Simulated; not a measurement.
# NaCrO2, PBE0: a self-consistent calculation at fixed positions

Program: an electronic-structure code (development build), plane waves with its own PAW datasets. The cell is a known structure type with other elements put in, at an estimated volume. It was generated, and needn't be a real material.

## Input

Lengths are in Å, energies in eV and positions fractional. Keys for the starting density, mixing and convergence are left out.

```yaml
crystal:
  lattice:
    - [3.035423, 0.0, 0.0]
    - [-1.517712, 2.628757, 0.0]
    - [0.0, -1.752502, 5.199653]
  atoms:
    - { symbol: Na, position: [0.5, 0.0, 0.5] }
    - { symbol: Cr, position: [0.0, 0.0, 0.0] }
    - { symbol: O, position: [0.262, 0.524, 0.786] }
    - { symbol: O, position: [0.738, 0.476, 0.214] }
kpoints:
  mp_grid: { grid: [5, 5, 2], shift: [0, 0, 0] }
magnetization:
  spin_polarized: false
scf:
  occupations: { method: fermi_dirac, width: 0.0244 }
hamiltonian:
  pseudopotentials: { kind: paw }
  xc: pbe0
basis:
  ecutwfc: 420
```

## Result

The hybrid ran on the mesh above. Its free energy and density were then corrected to a 7×7×4 mesh, by adding the change that a PBE run showed between the two meshes.

- Free energy: -5998.2207 eV per cell, -1499.5552 eV per atom (its zero depends on the PAW datasets)
- Valence electrons: 35
- k-points at the start of the run: 18
- Spin: not polarised

Electrons near each atom are the smooth valence density's integral over a sphere (radii in Å: Na 1.40, Cr 1.40, O 0.95). The spheres may overlap, only waves up to 11 Å⁻¹ are summed, and the values aren't ionic charges.

| Atom | Electrons |
|---|---|
| Na 1 | 8.64 |
| Cr 2 | 13.58 |
| O 3 | 5.72 |
| O 4 | 5.72 |

Long-wave Fourier components of the smooth valence density, as its integral over the cell times exp(-iG·r), in electrons:

| h k l | d, Å | Re | Im |
|---|---|---|---|
| 0 0 1 | 5.200 | 6.43 | 0.00 |
| 0 0 2 | 2.600 | 7.31 | 0.00 |
| 0 1 -1 | 2.592 | 1.38 | 0.00 |
| 1 0 0 | 2.592 | 1.43 | 0.00 |
| 1 -1 0 | 2.592 | 1.43 | 0.00 |
| 0 1 0 | 2.491 | 6.42 | 0.00 |
| 1 0 -1 | 2.491 | 6.50 | 0.00 |
| 1 -1 1 | 2.491 | 6.50 | 0.00 |
| 0 1 -2 | 2.180 | 19.3 | 0.00 |
| 1 0 1 | 2.180 | 19.3 | 0.00 |
| 1 -1 -1 | 2.180 | 19.3 | 0.00 |
| 1 -1 2 | 2.010 | -0.83 | 0.00 |
| 0 1 1 | 2.010 | -0.96 | 0.00 |
| 1 0 -2 | 2.010 | -0.83 | 0.00 |

This state isn't known to be the ground state.
